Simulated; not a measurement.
# S4ZnIn2, B3LYP5: a self-consistent calculation at fixed positions

Program: an electronic-structure code (development build), plane waves with its own PAW datasets. The cell matches entry 8103710 of the Crystallography Open Database, at 0.999 times its volume per atom.

## Input

Lengths are in Å, energies in eV and positions fractional. Keys for the starting density, mixing and convergence are left out.

```yaml
crystal:
  lattice:
    - [3.848078, 0.0, 0.0]
    - [-1.924039, 3.332535, 0.0]
    - [-1.924039, 1.110845, 12.347162]
  atoms:
    - { symbol: S, position: [0.459, 0.541, 0.377] }
    - { symbol: S, position: [0.294, 0.706, 0.882] }
    - { symbol: S, position: [0.872, 0.128, 0.616] }
    - { symbol: S, position: [0.04, 0.96, 0.12] }
    - { symbol: Zn, position: [0.396, 0.604, 0.188] }
    - { symbol: In, position: [0.166, 0.834, 0.498] }
    - { symbol: In, position: [0.937, 0.063, 0.811] }
kpoints:
  mp_grid: { grid: [3, 3, 1], shift: [0, 0, 0] }
magnetization:
  spin_polarized: false
scf:
  occupations: { method: fermi_dirac }
hamiltonian:
  pseudopotentials: { kind: paw }
  xc: b3lyp5
basis:
  ecutwfc: 420
```

## Result

The hybrid ran on the mesh above. Its free energy and density were then corrected to a 5×5×2 mesh, by adding the change that a BLYP run showed between the two meshes.

- Free energy: -18161.7531 eV per cell, -2594.5362 eV per atom (its zero depends on the PAW datasets)
- Valence electrons: 62
- k-points at the start of the run: 4
- Spin: not polarised

Electrons near each atom are the smooth valence density's integral over a sphere (radii in Å: S 1.32, Zn 1.40, In 1.40). The spheres may overlap, only waves up to 11 Å⁻¹ are summed, and the values aren't ionic charges.

| Atom | Electrons |
|---|---|
| S 1 | 5.34 |
| S 2 | 5.48 |
| S 3 | 5.44 |
| S 4 | 5.38 |
| Zn 5 | 11.37 |
| In 6 | 11.34 |
| In 7 | 11.68 |

Long-wave Fourier components of the smooth valence density, as its integral over the cell times exp(-iG·r), in electrons:

| h k l | d, Å | Re | Im |
|---|---|---|---|
| 0 0 1 | 12.347 | -3.27 | 0.20 |
| 0 0 2 | 6.174 | -3.10 | 0.11 |
| 0 0 3 | 4.116 | -26.7 | -0.19 |
| 0 1 0 | 3.319 | 6.00 | 11.7 |
| 1 0 0 | 3.319 | 6.00 | -11.7 |
| 1 -1 -1 | 3.319 | 6.01 | 11.7 |
| 0 1 1 | 3.280 | 6.64 | 11.9 |
| 1 0 -1 | 3.280 | 6.64 | -11.9 |
| 1 -1 0 | 3.280 | 6.64 | 11.9 |
| 0 1 -1 | 3.136 | -10.0 | -16.1 |
| 1 0 1 | 3.136 | -10.0 | 16.1 |
| 1 -1 -2 | 3.136 | -10.0 | -16.1 |
| 0 0 4 | 3.087 | -2.90 | 0.88 |
| 0 1 2 | 3.039 | 4.61 | 6.83 |

This state isn't known to be the ground state.
